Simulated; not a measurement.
# SrPd2Si2, r2SCAN: a self-consistent calculation at fixed positions

Program: an electronic-structure code (development build), plane waves with its own PAW datasets. The cell is a crystal's, with a point defect. It was generated, and needn't be a real material.

## Input

Lengths are in Å, energies in eV and positions fractional. Keys for the starting density, mixing and convergence are left out.

```yaml
crystal:
  lattice:
    - [-0.091868, 4.363625, -0.028275]
    - [4.429693, -0.091868, -0.038655]
    - [2.213742, 2.16867, -4.970737]
  atoms:
    - { symbol: Sr, position: [0.990615, 0.997191, 0.01029] }
    - { symbol: Pd, position: [0.747473, 0.261419, 0.500239] }
    - { symbol: Pd, position: [0.258411, 0.749578, 0.50502] }
    - { symbol: Si, position: [0.366926, 0.36524, 0.285562] }
    - { symbol: Si, position: [0.637717, 0.638118, 0.724475] }
kpoints:
  mp_grid: { grid: [5, 5, 4], shift: [0.5, 0.0, 0.5] }
magnetization:
  spin_polarized: false
scf:
  occupations: { method: cold, width: 0.0119 }
  lower_state_search: "off"
hamiltonian:
  pseudopotentials: { kind: paw }
  xc: r2scan
basis:
  ecutwfc: 500
```

## Result

- Free energy: -18808.3919 eV per cell, -3761.6784 eV per atom (its zero depends on the PAW datasets)
- Energy extrapolated to zero smearing: -18808.3919 eV per cell
- Valence electrons: 54
- k-points at the start of the run: 50
- Spin: not polarised

Electrons near each atom are the smooth valence density's integral over a sphere (radii in Å: Sr 1.40, Pd 1.40, Si 1.40). The spheres may overlap, only waves up to 11 Å⁻¹ are summed, and the values aren't ionic charges.

| Atom | Electrons |
|---|---|
| Sr 1 | 8.06 |
| Pd 2 | 17.55 |
| Pd 3 | 17.54 |
| Si 4 | 3.50 |
| Si 5 | 3.47 |

Long-wave Fourier components of the smooth valence density, as its integral over the cell times exp(-iG·r), in electrons:

| h k l | d, Å | Re | Im |
|---|---|---|---|
| 0 0 1 | 4.936 | -24.2 | 0.07 |
| 0 1 1 | 4.067 | 4.37 | -0.22 |
| 0 1 0 | 4.012 | 2.53 | 0.17 |
| 1 0 1 | 4.009 | 5.15 | 0.03 |
| 1 0 0 | 3.969 | 2.59 | 0.42 |
| 1 -1 0 | 3.174 | -16.9 | -0.20 |
| 1 1 1 | 3.043 | -16.7 | 1.58 |
| 1 -1 -1 | 2.673 | 24.7 | 1.10 |
| 1 -1 1 | 2.666 | 24.6 | -0.09 |
| 0 1 2 | 2.664 | 4.99 | -0.52 |
| 1 0 2 | 2.644 | 3.72 | -0.29 |
| 0 1 -1 | 2.618 | 6.01 | 0.32 |
| 1 1 2 | 2.616 | 24.1 | -1.95 |
| 1 0 -1 | 2.610 | 5.26 | 0.48 |

This state isn't known to be the ground state.
